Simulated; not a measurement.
# Dy2As2, PBE: a self-consistent calculation at fixed positions

Program: an electronic-structure code (development build), plane waves with its own PAW datasets. The cell matches entry 9008623 of the Crystallography Open Database, at 0.979 times its volume per atom.

## Input

Lengths are in Å, energies in eV and positions fractional. Keys for the starting density, mixing and convergence are left out.

```yaml
crystal:
  lattice:
    - [2.86927197, 2.86927197, 5.73854394]
    - [5.73854394, 2.86927197, 2.86927197]
    - [2.86927197, 5.73854394, 2.86927197]
  atoms:
    - { symbol: Dy, position: [0.0, 0.0, 0.0], spin: 5.0 }
    - { symbol: Dy, position: [0.5, 0.5, 0.5], spin: -5.0 }
    - { symbol: As, position: [0.25, 0.25, 0.25] }
    - { symbol: As, position: [0.75, 0.75, 0.75] }
kpoints:
  mp_grid: { grid: [5, 5, 5], shift: [0.0, 0.0, 0.0] }
magnetization:
  spin_polarized: true
scf:
  occupations: { method: fermi_dirac }
hamiltonian:
  pseudopotentials: { kind: paw }
  xc: pbe
basis:
  ecutwfc: 420
```

## Result

- Free energy: -30928.6935 eV per cell, -7732.1734 eV per atom (its zero depends on the PAW datasets)
- Energy extrapolated to zero smearing: -30928.5353 eV per cell
- Valence electrons: 70
- k-points at the start of the run: 19
- Spin: collinear
- Total spin moment of the cell: about 0.0 μB

Electrons near each atom are the smooth valence density's integral over a sphere (radii in Å: Dy 1.40, As 1.40). The spheres may overlap, only waves up to 11 Å⁻¹ are summed, and the values aren't ionic charges. The spin moments are the program's own, from other spheres that don't overlap.

| Atom | Electrons | Spin moment, μB |
|---|---|---|
| Dy 1 | 17.80 | 4.77 |
| Dy 2 | 17.80 | -4.77 |
| As 3 | 14.26 | 0.00 |
| As 4 | 14.26 | 0.00 |

Long-wave Fourier components of the smooth valence density, as its integral over the cell times exp(-iG·r), in electrons:

| h k l | d, Å | Re | Im |
|---|---|---|---|
| 1 0 1 | 3.313 | 5.25 | 0.00 |
| 1 1 0 | 3.313 | 5.25 | 0.00 |
| 2 2 2 | 3.313 | 5.28 | 0.00 |
| 0 1 1 | 3.313 | 5.25 | 0.00 |
| 1 1 2 | 2.869 | 43.9 | 0.00 |
| 1 2 1 | 2.869 | 43.9 | 0.00 |
| 2 1 1 | 2.869 | 43.9 | 0.00 |
| 3 3 2 | 2.029 | 31.9 | 0.00 |
| 0 1 -1 | 2.029 | 31.9 | 0.00 |
| 2 3 3 | 2.029 | 31.9 | 0.00 |
| 3 2 3 | 2.029 | 31.9 | 0.00 |
| 1 0 -1 | 2.029 | 31.9 | 0.00 |
| 1 -1 0 | 2.029 | 31.9 | 0.00 |
| 3 1 2 | 1.730 | 2.00 | 0.00 |

This state isn't known to be the ground state. An open f shell has many self-consistent states, and a run often ends in a higher one.
